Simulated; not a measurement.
# O12Si4Ti4, PBE: a self-consistent calculation at fixed positions

Program: an electronic-structure code (development build), plane waves with its own PAW datasets. The cell is a known structure type with other elements put in, at an estimated volume. It was generated, and needn't be a real material.

## Input

Lengths are in Å, energies in eV and positions fractional. Keys for the starting density, mixing and convergence are left out.

```yaml
crystal:
  lattice:
    - [3.69941354, -4.03349264, 0.0]
    - [1.23313785, -4.03349264, -6.11860844]
    - [2.4662757, 0.0, -6.11860844]
  atoms:
    - { symbol: O, position: [0.0885, 0.7655, 0.9845] }
    - { symbol: O, position: [0.5885, 0.2655, 0.4845] }
    - { symbol: O, position: [0.4115, 0.7345, 0.5155] }
    - { symbol: O, position: [0.9115, 0.2345, 0.0155] }
    - { symbol: Si, position: [0.0, 0.0, 0.0] }
    - { symbol: Si, position: [0.5, 0.5, 0.5] }
    - { symbol: Si, position: [0.25, 0.75, 0.75] }
    - { symbol: Si, position: [0.75, 0.25, 0.25] }
    - { symbol: O, position: [0.039, 0.235, 0.324] }
    - { symbol: O, position: [0.539, 0.735, 0.824] }
    - { symbol: O, position: [0.152, 0.574, 0.485] }
    - { symbol: O, position: [0.652, 0.074, 0.985] }
    - { symbol: O, position: [0.461, 0.265, 0.176] }
    - { symbol: O, position: [0.961, 0.765, 0.676] }
    - { symbol: O, position: [0.348, 0.926, 0.015] }
    - { symbol: O, position: [0.848, 0.426, 0.515] }
    - { symbol: Ti, position: [0.2485, 0.2455, 0.0045] }
    - { symbol: Ti, position: [0.7485, 0.7455, 0.5045] }
    - { symbol: Ti, position: [0.2515, 0.2545, 0.4955] }
    - { symbol: Ti, position: [0.7515, 0.7545, 0.9955] }
kpoints:
  mp_grid: { grid: [4, 5, 5], shift: [0.0, 0.0, 0.5] }
magnetization:
  spin_polarized: true
scf:
  occupations: { method: methfessel_paxton, width: 0.1333 }
hamiltonian:
  pseudopotentials: { kind: paw }
  xc: pbe
basis:
  ecutwfc: 420
```

## Result

- Free energy: -19340.6041 eV per cell, -967.0302 eV per atom (its zero depends on the PAW datasets)
- Energy extrapolated to zero smearing: -19340.6037 eV per cell
- Valence electrons: 136
- k-points at the start of the run: 51
- Spin: collinear
- Total spin moment of the cell: about 3.5 μB

Electrons near each atom are the smooth valence density's integral over a sphere (radii in Å: O 0.95, Si 1.40, Ti 1.40). The spheres may overlap, only waves up to 11 Å⁻¹ are summed, and the values aren't ionic charges. The spin moments are the program's own, from other spheres that don't overlap.

| Atom | Electrons | Spin moment, μB |
|---|---|---|
| O 1 | 6.29 | 0.02 |
| O 2 | 6.29 | 0.02 |
| O 3 | 6.29 | 0.02 |
| O 4 | 6.29 | 0.02 |
| Si 5 | 9.05 | 0.01 |
| Si 6 | 9.05 | 0.01 |
| Si 7 | 9.05 | 0.01 |
| Si 8 | 9.05 | 0.01 |
| O 9 | 6.21 | 0.01 |
| O 10 | 6.21 | 0.01 |
| O 11 | 6.21 | 0.01 |
| O 12 | 6.21 | 0.01 |
| O 13 | 6.21 | 0.01 |
| O 14 | 6.21 | 0.01 |
| O 15 | 6.21 | 0.01 |
| O 16 | 6.21 | 0.01 |
| Ti 17 | 13.56 | 0.49 |
| Ti 18 | 13.56 | 0.49 |
| Ti 19 | 13.56 | 0.49 |
| Ti 20 | 13.56 | 0.49 |

Long-wave Fourier components of the smooth valence density, as its integral over the cell times exp(-iG·r), in electrons:

| h k l | d, Å | Re | Im |
|---|---|---|---|
| 1 1 0 | 4.034 | -22.3 | 0.00 |
| 1 0 -1 | 3.368 | 2.65 | 0.00 |
| 1 2 1 | 3.368 | -2.65 | 0.00 |
| 0 2 2 | 3.059 | -18.1 | 0.00 |
| 1 3 2 | 2.438 | 14.4 | 0.00 |
| 1 -1 -2 | 2.438 | 14.4 | 0.00 |
| 1 0 1 | 2.358 | -4.92 | 0.00 |
| 2 1 1 | 2.358 | -4.92 | 0.00 |
| 1 1 2 | 2.201 | -8.51 | 0.00 |
| 1 -1 0 | 2.201 | 8.51 | 0.00 |
| 2 0 0 | 2.201 | -8.51 | 0.00 |
| 2 2 2 | 2.201 | 8.51 | 0.00 |
| 2 2 0 | 2.017 | -6.91 | 0.00 |
| 2 1 -1 | 1.915 | 12.5 | 0.00 |

This state isn't known to be the ground state.
